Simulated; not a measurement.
# Nd3Ga, PBE: a self-consistent calculation at fixed positions

Program: an electronic-structure code (development build), plane waves with its own PAW datasets. The cell matches entry 1523112 of the Crystallography Open Database, at 1.004 times its volume per atom.

## Input

Lengths are in Å, energies in eV and positions fractional. Keys for the starting density, mixing and convergence are left out.

```yaml
crystal:
  lattice:
    - [5.43702977, 0.0, 0.0]
    - [0.0, 5.43702977, 0.0]
    - [0.0, 0.0, 5.43702977]
  atoms:
    - { symbol: Nd, position: [0.0, 0.5, 0.5], spin: 3.0 }
    - { symbol: Nd, position: [0.5, 0.0, 0.5], spin: 3.0 }
    - { symbol: Nd, position: [0.5, 0.5, 0.0], spin: 3.0 }
    - { symbol: Ga, position: [0.0, 0.0, 0.0], spin: 0.0 }
kpoints:
  mp_grid: { grid: [4, 4, 4], shift: [0.0, 0.0, 0.0] }
magnetization:
  spin_polarized: true
scf:
  occupations: { method: fermi_dirac, width: 0.0507 }
hamiltonian:
  pseudopotentials: { kind: paw }
  xc: pbe
basis:
  ecutwfc: 420
```

## Result

- Free energy: -25775.7891 eV per cell, -6443.9473 eV per atom (its zero depends on the PAW datasets)
- Energy extrapolated to zero smearing: -25775.7505 eV per cell
- Valence electrons: 55
- k-points at the start of the run: 36 (the crystal's symmetry wasn't imposed)
- Spin: collinear
- Total spin moment of the cell: about 12.1 μB

Electrons near each atom are the smooth valence density's integral over a sphere (radii in Å: Nd 1.40, Ga 1.40). The spheres may overlap, only waves up to 11 Å⁻¹ are summed, and the values aren't ionic charges. The spin moments are the program's own, from other spheres that don't overlap.

| Atom | Electrons | Spin moment, μB |
|---|---|---|
| Nd 1 | 11.48 | 3.81 |
| Nd 2 | 11.48 | 3.81 |
| Nd 3 | 11.48 | 3.81 |
| Ga 4 | 11.67 | -0.08 |

Long-wave Fourier components of the smooth valence density, as its integral over the cell times exp(-iG·r), in electrons:

| h k l | d, Å | Re | Im |
|---|---|---|---|
| 0 0 1 | 5.437 | 0.78 | 0.00 |
| 0 1 0 | 5.437 | 0.78 | 0.00 |
| 1 0 0 | 5.437 | 0.78 | 0.00 |
| 0 1 1 | 3.845 | 1.85 | 0.00 |
| 0 1 -1 | 3.845 | 1.85 | 0.00 |
| 1 0 1 | 3.845 | 1.85 | 0.00 |
| 1 0 -1 | 3.845 | 1.85 | 0.00 |
| 1 1 0 | 3.845 | 1.85 | 0.00 |
| 1 -1 0 | 3.845 | 1.85 | 0.00 |
| 1 1 1 | 3.139 | 30.0 | 0.00 |
| 1 1 -1 | 3.139 | 30.0 | 0.00 |
| 1 -1 1 | 3.139 | 30.0 | 0.00 |
| 1 -1 -1 | 3.139 | 30.0 | 0.00 |
| 0 0 2 | 2.719 | 26.0 | 0.00 |

This state isn't known to be the ground state. An open f shell has many self-consistent states, and a run often ends in a higher one.
